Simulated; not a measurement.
# Si2ThOs2, HSE06: a self-consistent calculation at fixed positions

Program: an electronic-structure code (development build), plane waves with its own PAW datasets. The cell matches entry 1538228 of the Crystallography Open Database, at 0.984 times its volume per atom.

## Input

Lengths are in Å, energies in eV and positions fractional. Keys for the starting density, mixing and convergence are left out.

```yaml
crystal:
  lattice:
    - [0.0, 4.167629, 0.0]
    - [4.167629, 0.0, 0.0]
    - [2.083815, 2.083815, -4.879161]
  atoms:
    - { symbol: Si, position: [0.375, 0.375, 0.25] }
    - { symbol: Si, position: [0.625, 0.625, 0.75] }
    - { symbol: Th, position: [0.0, 0.0, 0.0] }
    - { symbol: Os, position: [0.75, 0.25, 0.5], spin: 2.0 }
    - { symbol: Os, position: [0.25, 0.75, 0.5], spin: 2.0 }
kpoints:
  mp_grid: { grid: [3, 3, 2], shift: [0, 0, 0] }
magnetization:
  spin_polarized: true
scf:
  occupations: { method: fermi_dirac }
hamiltonian:
  pseudopotentials: { kind: paw }
  xc: hse06
basis:
  ecutwfc: 420
```

## Result

The hybrid ran on the mesh above. Its free energy and density were then corrected to a 5×5×4 mesh, by adding the change that a PBE run showed between the two meshes.

- Free energy: -37284.7156 eV per cell, -7456.9431 eV per atom (its zero depends on the PAW datasets)
- Valence electrons: 52
- k-points at the start of the run: 8
- Spin: collinear
- Total spin moment of the cell: about 0.1 μB

Electrons near each atom are the smooth valence density's integral over a sphere (radii in Å: Si 1.40, Th 1.40, Os 1.40). The spheres may overlap, only waves up to 11 Å⁻¹ are summed, and the values aren't ionic charges. The spin moments are the program's own, from other spheres that don't overlap.

| Atom | Electrons | Spin moment, μB |
|---|---|---|
| Si 1 | 4.12 | 0.00 |
| Si 2 | 4.12 | 0.00 |
| Th 3 | 8.51 | 0.00 |
| Os 4 | 15.19 | 0.05 |
| Os 5 | 15.19 | 0.05 |

Long-wave Fourier components of the smooth valence density, as its integral over the cell times exp(-iG·r), in electrons:

| h k l | d, Å | Re | Im |
|---|---|---|---|
| 0 0 1 | 4.879 | -18.2 | 0.00 |
| 0 1 0 | 3.833 | 3.13 | 0.00 |
| 1 0 0 | 3.833 | 3.13 | 0.00 |
| 0 1 1 | 3.833 | 3.13 | 0.00 |
| 1 0 1 | 3.833 | 3.13 | 0.00 |
| 1 -1 0 | 2.947 | -12.3 | 0.00 |
| 1 1 1 | 2.947 | -12.3 | 0.00 |
| 0 1 2 | 2.564 | 3.44 | 0.00 |
| 0 1 -1 | 2.564 | 3.45 | 0.00 |
| 1 0 2 | 2.564 | 3.44 | 0.00 |
| 1 0 -1 | 2.564 | 3.45 | 0.00 |
| 1 1 0 | 2.522 | 17.2 | 0.00 |
| 1 -1 1 | 2.522 | 17.2 | 0.00 |
| 1 -1 -1 | 2.522 | 17.2 | 0.00 |

This state isn't known to be the ground state.
